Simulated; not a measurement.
# Cu2Ca3Zn2P3As, r2SCAN: a self-consistent calculation at fixed positions

Program: an electronic-structure code (development build), plane waves with its own PAW datasets. The cell is a crystal's, with a point defect. It was generated, and needn't be a real material.

## Input

Lengths are in Å, energies in eV and positions fractional. Keys for the starting density, mixing and convergence are left out.

```yaml
crystal:
  lattice:
    - [4.04565, -0.051181, -0.057512]
    - [-2.067149, 3.509192, -0.026569]
    - [-0.208206, -0.231273, 14.465688]
  atoms:
    - { symbol: Cu, position: [0.312414, 0.648907, 0.130395] }
    - { symbol: Cu, position: [0.651149, 0.309411, 0.875527] }
    - { symbol: Ca, position: [0.984084, 0.004496, 0.000699] }
    - { symbol: Zn, position: [0.321514, 0.656913, 0.562441] }
    - { symbol: Zn, position: [0.662904, 0.317028, 0.435287] }
    - { symbol: P, position: [0.320181, 0.654562, 0.870162] }
    - { symbol: P, position: [0.663285, 0.352904, 0.135152] }
    - { symbol: Ca, position: [0.994491, 0.021327, 0.278017] }
    - { symbol: Ca, position: [0.98705, 0.989744, 0.729068] }
    - { symbol: As, position: [0.362297, 0.66284, 0.382029] }
    - { symbol: P, position: [0.638878, 0.297987, 0.610927] }
kpoints:
  mp_grid: { grid: [5, 5, 2], shift: [0.0, 0.0, 0.5] }
magnetization:
  spin_polarized: false
scf:
  occupations: { method: gaussian, width: 0.0133 }
  lower_state_search: "off"
hamiltonian:
  pseudopotentials: { kind: paw }
  xc: r2scan
basis:
  ecutwfc: 500
```

## Result

- Free energy: -32530.2577 eV per cell, -2957.2962 eV per atom (its zero depends on the PAW datasets)
- Energy extrapolated to zero smearing: -32530.2577 eV per cell
- Valence electrons: 122
- k-points at the start of the run: 25
- Spin: not polarised

Electrons near each atom are the smooth valence density's integral over a sphere (radii in Å: Cu 1.40, Ca 1.40, Zn 1.40, P 1.39, As 1.40). The spheres may overlap, only waves up to 11 Å⁻¹ are summed, and the values aren't ionic charges.

| Atom | Electrons |
|---|---|
| Cu 1 | 18.80 |
| Cu 2 | 18.81 |
| Ca 3 | 8.50 |
| Zn 4 | 11.36 |
| Zn 5 | 11.43 |
| P 6 | 4.72 |
| P 7 | 4.72 |
| Ca 8 | 8.58 |
| Ca 9 | 8.46 |
| As 10 | 14.47 |
| P 11 | 4.72 |

Long-wave Fourier components of the smooth valence density, as its integral over the cell times exp(-iG·r), in electrons:

| h k l | d, Å | Re | Im |
|---|---|---|---|
| 0 0 1 | 14.456 | 3.10 | -7.58 |
| 0 0 2 | 7.228 | 7.66 | 10.6 |
| 0 0 3 | 4.819 | -14.3 | -6.09 |
| 0 0 4 | 3.614 | -33.4 | 2.67 |
| 1 -1 0 | 3.537 | -14.5 | 11.0 |
| 0 1 0 | 3.481 | -14.2 | 3.91 |
| 1 0 0 | 3.458 | -15.8 | -7.47 |
| 1 -1 -1 | 3.443 | -15.0 | -7.64 |
| 1 -1 1 | 3.428 | 22.9 | -4.63 |
| 0 1 -1 | 3.410 | -11.8 | -12.1 |
| 1 0 -1 | 3.394 | 23.8 | 2.41 |
| 0 1 1 | 3.360 | 21.6 | -0.45 |
| 1 0 1 | 3.332 | -10.4 | 7.06 |
| 1 -1 -2 | 3.188 | -31.7 | 2.76 |

This state isn't known to be the ground state.
